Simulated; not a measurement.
# Mg2Sb2Sr, r2SCAN: a self-consistent calculation at fixed positions

Program: an electronic-structure code (development build), plane waves with its own PAW datasets. The cell is a known structure type with other elements put in, then strained and with its atoms displaced. It was generated, and needn't be a real material.

## Input

Lengths are in Å, energies in eV and positions fractional. Keys for the starting density, mixing and convergence are left out.

```yaml
crystal:
  lattice:
    - [2.340905, 4.098083, -0.057539]
    - [-2.34045, 4.09782, -0.030186]
    - [-0.046448, -0.086006, 8.021105]
  atoms:
    - { symbol: Mg, position: [0.329145, 0.333099, 0.62852] }
    - { symbol: Mg, position: [0.657532, 0.667161, 0.373943] }
    - { symbol: Sb, position: [0.343123, 0.330511, 0.271076] }
    - { symbol: Sb, position: [0.663248, 0.67061, 0.736924] }
    - { symbol: Sr, position: [0.997834, 0.021934, 0.006682] }
kpoints:
  mp_grid: { grid: [5, 5, 3], shift: [0.5, 0.0, 0.0] }
magnetization:
  spin_polarized: false
scf:
  occupations: { method: fermi_dirac, width: 0.0424 }
  lower_state_search: "off"
hamiltonian:
  pseudopotentials: { kind: paw }
  xc: r2scan
basis:
  ecutwfc: 500
```

## Result

- Free energy: -20410.8234 eV per cell, -4082.1647 eV per atom (its zero depends on the PAW datasets)
- Energy extrapolated to zero smearing: -20410.8234 eV per cell
- Valence electrons: 60
- k-points at the start of the run: 38
- Spin: not polarised

Electrons near each atom are the smooth valence density's integral over a sphere (radii in Å: Mg 1.40, Sb 1.40, Sr 1.40). The spheres may overlap, only waves up to 11 Å⁻¹ are summed, and the values aren't ionic charges.

| Atom | Electrons |
|---|---|
| Mg 1 | 8.87 |
| Mg 2 | 8.87 |
| Sb 3 | 13.30 |
| Sb 4 | 13.28 |
| Sr 5 | 7.96 |

Long-wave Fourier components of the smooth valence density, as the integral over the cell of the density times exp(-iG·r), in electrons:

| h k l | d, Å | Re | Im |
|---|---|---|---|
| 0 0 1 | 8.019 | -7.32 | -0.17 |
| 1 1 0 | 4.097 | -12.4 | -0.83 |
| 0 1 0 | 4.065 | -12.5 | -0.81 |
| 1 0 0 | 4.064 | -13.9 | -0.02 |
| 0 0 2 | 4.010 | -15.9 | 0.57 |
| 1 1 -1 | 3.681 | 3.27 | 0.22 |
| 1 0 -1 | 3.656 | 20.3 | 0.21 |
| 0 1 -1 | 3.626 | 20.4 | -0.15 |
| 0 1 1 | 3.625 | 3.29 | -0.64 |
| 1 1 1 | 3.617 | 20.2 | -1.99 |
| 1 0 1 | 3.595 | 4.24 | 1.07 |
| 1 1 -2 | 2.897 | 3.86 | -0.56 |
| 1 0 -2 | 2.885 | 22.4 | 1.32 |
| 0 1 -2 | 2.855 | 21.3 | 0.19 |

This state isn't known to be the ground state.
